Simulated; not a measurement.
# K2Er2S4, r2SCAN +U: a self-consistent calculation at fixed positions

Program: an electronic-structure code (development build), plane waves with its own PAW datasets. The cell is a known structure type with other elements put in, at an estimated volume. It was generated, and needn't be a real material.

## Input

Lengths are in Å, energies in eV and positions fractional. Keys for the starting density, mixing and convergence are left out.

```yaml
crystal:
  lattice:
    - [0.0, 6.95852979, 0.0]
    - [4.01750986, 0.0, 0.0]
    - [-2.00875493, 1.15975196, 7.27134955]
  atoms:
    - { symbol: K, position: [0.0, 0.0, 0.0], spin: 0.0 }
    - { symbol: K, position: [0.5, 0.5, 0.0], spin: 0.0 }
    - { symbol: Er, position: [0.25, 0.25, 0.5], spin: 3.0 }
    - { symbol: Er, position: [0.75, 0.75, 0.5], spin: -3.0 }
    - { symbol: S, position: [0.38275, 0.85175, 0.7035], spin: 0.0 }
    - { symbol: S, position: [0.88275, 0.35175, 0.7035], spin: 0.0 }
    - { symbol: S, position: [0.11725, 0.64825, 0.2965], spin: 0.0 }
    - { symbol: S, position: [0.61725, 0.14825, 0.2965], spin: 0.0 }
kpoints:
  mp_grid: { grid: [3, 5, 3], shift: [0.0, 0.0, 0.5] }
magnetization:
  spin_polarized: true
scf:
  occupations: { method: fermi_dirac }
hamiltonian:
  pseudopotentials: { kind: paw }
  xc: r2scan
  hubbard:
    projectors: all-electron-ortho-atomic
    sites: [{ species: Er, l: f, u_eff: 6.09 }]
basis:
  ecutwfc: 500
```

## Result

- Free energy: -30924.4058 eV per cell, -3865.5507 eV per atom (its zero depends on the PAW datasets)
- Energy extrapolated to zero smearing: -30924.4058 eV per cell
- Valence electrons: 86
- k-points at the start of the run: 23
- Spin: collinear
- Total spin moment of the cell: about 0.0 μB

Electrons near each atom are the smooth valence density's integral over a sphere (radii in Å: K 1.40, Er 1.40, S 1.32). The spheres may overlap, only waves up to 11 Å⁻¹ are summed, and the values aren't ionic charges. The spin moments are the program's own, from other spheres that don't overlap.

| Atom | Electrons | Spin moment, μB |
|---|---|---|
| K 1 | 7.87 | 0.00 |
| K 2 | 7.87 | 0.00 |
| Er 3 | 19.72 | 3.01 |
| Er 4 | 19.72 | -3.01 |
| S 5 | 5.43 | -0.01 |
| S 6 | 5.43 | 0.01 |
| S 7 | 5.43 | -0.01 |
| S 8 | 5.43 | 0.01 |

Long-wave Fourier components of the smooth valence density, as its integral over the cell times exp(-iG·r), in electrons:

| h k l | d, Å | Re | Im |
|---|---|---|---|
| 0 0 1 | 7.271 | -30.3 | 0.00 |
| 0 0 2 | 3.636 | 31.7 | 0.00 |
| 1 1 0 | 3.436 | -18.4 | 0.00 |
| 1 -1 1 | 3.436 | -18.4 | 0.00 |
| 2 0 0 | 3.436 | -18.3 | 0.00 |
| 1 1 -1 | 3.315 | 29.0 | 0.00 |
| 1 -1 0 | 3.315 | 29.0 | 0.00 |
| 2 0 1 | 3.315 | 29.0 | 0.00 |
| 2 0 -1 | 2.933 | 47.8 | 0.00 |
| 1 1 1 | 2.933 | 47.8 | 0.00 |
| 1 -1 2 | 2.933 | 47.8 | 0.00 |
| 1 1 -2 | 2.720 | -13.4 | 0.00 |
| 1 -1 -1 | 2.720 | -13.4 | 0.00 |
| 2 0 2 | 2.720 | -13.4 | 0.00 |

This state isn't known to be the ground state. An open f shell has many self-consistent states, and a run often ends in a higher one.
